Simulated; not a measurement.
# Pr, a composed functional: a self-consistent calculation at fixed positions

Program: an electronic-structure code (development build), plane waves with its own PAW datasets. The cell is a known structure type with other elements put in, at an estimated volume. It was generated, and needn't be a real material.

## Input

Lengths are in Å, energies in eV and positions fractional. Keys for the starting density, mixing and convergence are left out.

```yaml
crystal:
  lattice:
    - [0.0, 2.624905, 2.624905]
    - [2.624905, 0.0, 2.624905]
    - [2.624905, 2.624905, 0.0]
  atoms:
    - { symbol: Pr, position: [0.0, 0.0, 0.0] }
kpoints:
  mp_grid: { grid: [6, 6, 6], shift: [0.0, 0.0, 0.0] }
magnetization:
  spin_polarized: false
scf:
  occupations: { method: fermi_dirac }
  lower_state_search: standard
hamiltonian:
  pseudopotentials: { kind: paw }
  xc: { exchange: r2scan, correlation: pbesol }
basis:
  ecutwfc: 500
```

## Result

- Free energy: -6957.4375 eV per cell, -6957.4375 eV per atom (its zero depends on the PAW datasets)
- Energy extrapolated to zero smearing: -6957.3176 eV per cell
- Valence electrons: 13
- k-points at the start of the run: 16
- Spin: not polarised

Electrons near each atom are the smooth valence density's integral over a sphere (radii in Å: Pr 1.40). The spheres may overlap, only waves up to 11 Å⁻¹ are summed, and the values aren't ionic charges.

| Atom | Electrons |
|---|---|
| Pr 1 | 10.41 |

Long-wave Fourier components of the smooth valence density, as its integral over the cell times exp(-iG·r), in electrons:

| h k l | d, Å | Re | Im |
|---|---|---|---|
| 0 0 1 | 3.031 | 5.58 | 0.00 |
| 0 1 0 | 3.031 | 5.58 | 0.00 |
| 1 0 0 | 3.031 | 5.58 | 0.00 |
| 1 1 1 | 3.031 | 5.58 | 0.00 |
| 0 1 1 | 2.625 | 4.50 | 0.00 |
| 1 0 1 | 2.625 | 4.50 | 0.00 |
| 1 1 0 | 2.625 | 4.50 | 0.00 |
| 0 1 -1 | 1.856 | 1.95 | 0.00 |
| 1 0 -1 | 1.856 | 1.95 | 0.00 |
| 1 1 2 | 1.856 | 1.95 | 0.00 |
| 1 -1 0 | 1.856 | 1.95 | 0.00 |
| 1 2 1 | 1.856 | 1.95 | 0.00 |
| 2 1 1 | 1.856 | 1.95 | 0.00 |
| 0 1 2 | 1.583 | 0.80 | 0.00 |

This state isn't known to be the ground state.
